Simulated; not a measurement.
# Re2Ba3CsO12Zr2, r2SCAN: a self-consistent calculation at fixed positions

Program: an electronic-structure code (development build), plane waves with its own PAW datasets. The cell is a crystal's, with a point defect. It was generated, and needn't be a real material.

## Input

Lengths are in Å, energies in eV and positions fractional. Keys for the starting density, mixing and convergence are left out.

```yaml
crystal:
  lattice:
    - [-2.981158, 2.98231, 4.235411]
    - [5.959404, -0.000211, -0.001902]
    - [2.980737, 8.945539, -4.234729]
  atoms:
    - { symbol: Re, position: [0.987709, 0.948818, 0.01204] }
    - { symbol: Re, position: [0.521605, 0.027341, 0.464993] }
    - { symbol: Ba, position: [0.13729, 0.241069, 0.624387] }
    - { symbol: Ba, position: [0.589144, 0.285761, 0.105775] }
    - { symbol: Cs, position: [0.410163, 0.75175, 0.870656] }
    - { symbol: Ba, position: [0.894005, 0.756775, 0.391891] }
    - { symbol: O, position: [0.171396, 0.214215, 0.128307] }
    - { symbol: O, position: [0.639017, 0.224314, 0.626859] }
    - { symbol: O, position: [0.089809, 0.740769, 0.120888] }
    - { symbol: O, position: [0.618562, 0.77504, 0.594248] }
    - { symbol: O, position: [0.318589, 0.779474, 0.365479] }
    - { symbol: O, position: [0.864935, 0.76814, 0.871475] }
    - { symbol: O, position: [0.407603, 0.237904, 0.402271] }
    - { symbol: O, position: [0.849959, 0.248876, 0.888154] }
    - { symbol: O, position: [0.378786, 0.23589, 0.878233] }
    - { symbol: O, position: [0.882856, 0.249177, 0.422029] }
    - { symbol: O, position: [0.156781, 0.806463, 0.597071] }
    - { symbol: O, position: [0.642091, 0.786034, 0.11319] }
    - { symbol: Zr, position: [0.214952, 0.498869, 0.252477] }
    - { symbol: Zr, position: [0.742418, 0.483879, 0.746895] }
kpoints:
  mp_grid: { grid: [4, 4, 2], shift: [0.5, 0.5, 0.0] }
magnetization:
  spin_polarized: false
scf:
  occupations: { method: fermi_dirac, width: 0.138 }
  lower_state_search: "off"
hamiltonian:
  pseudopotentials: { kind: paw }
  xc: r2scan
basis:
  ecutwfc: 500
```

## Result

- Free energy: -60570.8156 eV per cell, -3028.5408 eV per atom (its zero depends on the PAW datasets)
- Energy extrapolated to zero smearing: -60570.5454 eV per cell
- Valence electrons: 165
- k-points at the start of the run: 16
- Spin: not polarised

Electrons near each atom are the smooth valence density's integral over a sphere (radii in Å: Re 1.40, Ba 1.40, Cs 1.40, O 0.95, Zr 1.40). The spheres may overlap, only waves up to 11 Å⁻¹ are summed, and the values aren't ionic charges.

| Atom | Electrons |
|---|---|
| Re 1 | 14.18 |
| Re 2 | 14.81 |
| Ba 3 | 7.37 |
| Ba 4 | 7.47 |
| Cs 5 | 6.80 |
| Ba 6 | 7.43 |
| O 7 | 5.70 |
| O 8 | 5.68 |
| O 9 | 5.87 |
| O 10 | 5.70 |
| O 11 | 5.77 |
| O 12 | 5.72 |
| O 13 | 5.91 |
| O 14 | 5.66 |
| O 15 | 5.69 |
| O 16 | 5.83 |
| O 17 | 5.68 |
| O 18 | 5.69 |
| Zr 19 | 9.99 |
| Zr 20 | 10.07 |

Long-wave Fourier components of the smooth valence density, as its integral over the cell times exp(-iG·r), in electrons:

| h k l | d, Å | Re | Im |
|---|---|---|---|
| 0 0 1 | 9.752 | -2.79 | -2.55 |
| 1 0 0 | 5.103 | -0.30 | 2.39 |
| 1 -1 0 | 5.086 | -1.08 | -10.5 |
| 0 1 1 | 5.084 | 1.10 | 3.09 |
| 1 0 1 | 4.876 | -1.00 | -0.94 |
| 0 0 2 | 4.876 | 16.7 | 1.91 |
| 1 -1 -1 | 4.875 | 15.8 | -5.52 |
| 0 1 0 | 4.872 | 12.5 | -0.13 |
| 1 0 -1 | 4.234 | 35.3 | 4.07 |
| 1 -1 1 | 4.216 | 34.9 | -0.66 |
| 0 1 2 | 4.215 | 34.6 | 1.75 |
| 1 -1 -2 | 3.877 | 2.15 | 6.93 |
| 0 1 -1 | 3.875 | -6.43 | 5.76 |
| 1 0 2 | 3.871 | -1.76 | 1.11 |

This state isn't known to be the ground state.
